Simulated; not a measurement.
# KAuCl6, a composed functional: a self-consistent calculation at fixed positions

Program: an electronic-structure code (development build), plane waves with its own PAW datasets. The cell is a known structure type with other elements put in, then strained and with its atoms displaced. It was generated, and needn't be a real material.

## Input

Lengths are in Å, energies in eV and positions fractional. Keys for the starting density, mixing and convergence are left out.

```yaml
crystal:
  lattice:
    - [4.686004, 2.621266, 2.975359]
    - [-4.705392, 2.688073, 2.945872]
    - [0.048163, -5.445886, 3.081795]
  atoms:
    - { symbol: K, position: [0.500509, 0.501912, 0.501273] }
    - { symbol: Au, position: [0.995589, 0.995672, 0.99746] }
    - { symbol: Cl, position: [0.281927, 0.277806, 0.94409] }
    - { symbol: Cl, position: [0.950191, 0.275026, 0.282311] }
    - { symbol: Cl, position: [0.282011, 0.955476, 0.282781] }
    - { symbol: Cl, position: [0.050655, 0.717662, 0.723283] }
    - { symbol: Cl, position: [0.713119, 0.71344, 0.052215] }
    - { symbol: Cl, position: [0.728358, 0.051657, 0.719042] }
kpoints:
  mp_grid: { grid: [2, 2, 2], shift: [0, 0, 0] }
magnetization:
  spin_polarized: false
scf:
  occupations: { method: fermi_dirac }
hamiltonian:
  pseudopotentials: { kind: paw }
  xc:
    exchange: pbe
    correlation: pbe
    exx: [{ coeff: 0.287, omega: 0.44 }, { coeff: 0.123 }]
basis:
  ecutwfc: 420
```

## Result

The hybrid ran on the mesh above. Its free energy and density were then corrected to a 3×3×3 mesh, by adding the change that a PBE run showed between the two meshes.

- Free energy: -21175.4485 eV per cell, -2646.9311 eV per atom (its zero depends on the PAW datasets)
- Valence electrons: 70
- k-points at the start of the run: 8
- Spin: not polarised

Electrons near each atom are the smooth valence density's integral over a sphere (radii in Å: K 1.40, Au 1.40, Cl 1.28). The spheres may overlap, only waves up to 11 Å⁻¹ are summed, and the values aren't ionic charges.

| Atom | Electrons |
|---|---|
| K 1 | 7.77 |
| Au 2 | 17.96 |
| Cl 3 | 6.17 |
| Cl 4 | 6.17 |
| Cl 5 | 6.14 |
| Cl 6 | 6.18 |
| Cl 7 | 6.18 |
| Cl 8 | 6.16 |

Long-wave Fourier components of the smooth valence density, as its integral over the cell times exp(-iG·r), in electrons:

| h k l | d, Å | Re | Im |
|---|---|---|---|
| 0 0 1 | 6.112 | 15.8 | 0.49 |
| 0 1 0 | 5.990 | 15.8 | 0.17 |
| 1 0 0 | 5.981 | 15.8 | 0.46 |
| 0 1 -1 | 4.709 | 21.8 | 0.56 |
| 1 -1 0 | 4.695 | 22.4 | 0.11 |
| 1 0 -1 | 4.652 | 21.5 | -0.16 |
| 1 0 1 | 3.977 | 13.5 | 0.89 |
| 0 1 1 | 3.947 | 13.3 | 0.45 |
| 1 1 0 | 3.884 | 13.7 | 0.23 |
| 1 -1 1 | 3.750 | 17.1 | -0.02 |
| 1 -1 -1 | 3.697 | 17.0 | -0.48 |
| 1 1 -1 | 3.651 | 17.2 | 0.27 |
| 0 0 2 | 3.056 | 8.86 | 0.74 |
| 1 1 1 | 3.000 | -14.4 | 0.96 |

This state isn't known to be the ground state.
